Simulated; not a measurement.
# U2B6Re2, PBE: a self-consistent calculation at fixed positions

Program: an electronic-structure code (development build), plane waves with its own PAW datasets. The cell matches entry 1510951 of the Crystallography Open Database, at 1.029 times its volume per atom.

## Input

Lengths are in Å, energies in eV and positions fractional. Keys for the starting density, mixing and convergence are left out.

```yaml
crystal:
  lattice:
    - [5.13194, 0.0, 0.0]
    - [-2.56597, 4.444393, 0.0]
    - [0.0, 0.0, 5.144055]
  atoms:
    - { symbol: U, position: [0.3333, 0.6667, 0.25] }
    - { symbol: U, position: [0.6666, 0.3333, 0.75] }
    - { symbol: B, position: [0.774, 0.548, 0.25] }
    - { symbol: B, position: [0.226, 0.774, 0.75] }
    - { symbol: B, position: [0.452, 0.226, 0.25] }
    - { symbol: B, position: [0.226, 0.452, 0.75] }
    - { symbol: B, position: [0.774, 0.226, 0.25] }
    - { symbol: B, position: [0.548, 0.774, 0.75] }
    - { symbol: Re, position: [0.0, 0.0, 0.0] }
    - { symbol: Re, position: [0.0, 0.0, 0.5] }
kpoints:
  mp_grid: { grid: [4, 4, 4], shift: [0.0, 0.0, 0.5] }
magnetization:
  spin_polarized: false
scf:
  occupations: { method: fermi_dirac }
  lower_state_search: "off"
hamiltonian:
  pseudopotentials: { kind: paw }
  xc: pbe
basis:
  ecutwfc: 420
```

## Result

- Free energy: -50857.9857 eV per cell, -5085.7986 eV per atom (its zero depends on the PAW datasets)
- Energy extrapolated to zero smearing: -50857.8799 eV per cell
- Valence electrons: 76
- k-points at the start of the run: 14
- Spin: not polarised

Electrons near each atom are the smooth valence density's integral over a sphere (radii in Å: U 1.40, B 1.15, Re 1.40). The spheres may overlap, only waves up to 11 Å⁻¹ are summed, and the values aren't ionic charges.

| Atom | Electrons |
|---|---|
| U 1 | 10.98 |
| U 2 | 10.98 |
| B 3 | 3.37 |
| B 4 | 3.37 |
| B 5 | 3.37 |
| B 6 | 3.37 |
| B 7 | 3.37 |
| B 8 | 3.37 |
| Re 9 | 13.88 |
| Re 10 | 13.88 |

Long-wave Fourier components of the smooth valence density, as the integral over the cell of the density times exp(-iG·r), in electrons:

| h k l | d, Å | Re | Im |
|---|---|---|---|
| 0 1 0 | 4.444 | 10.7 | 0.00 |
| 1 0 0 | 4.444 | 10.7 | 0.00 |
| 1 -1 0 | 4.444 | 10.7 | 0.00 |
| 0 1 1 | 3.363 | 5.61 | 0.00 |
| 0 1 -1 | 3.363 | -5.61 | 0.00 |
| 1 0 1 | 3.363 | -5.61 | 0.00 |
| 1 0 -1 | 3.363 | 5.61 | 0.00 |
| 1 -1 1 | 3.363 | 5.61 | 0.00 |
| 1 -1 -1 | 3.363 | -5.61 | 0.00 |
| 0 0 2 | 2.572 | -0.86 | 0.00 |
| 1 1 0 | 2.566 | 21.6 | 0.00 |
| 1 -2 0 | 2.566 | 21.6 | 0.00 |
| 2 -1 0 | 2.566 | 21.6 | 0.01 |
| 0 1 2 | 2.226 | 14.7 | 0.00 |

This state isn't known to be the ground state.
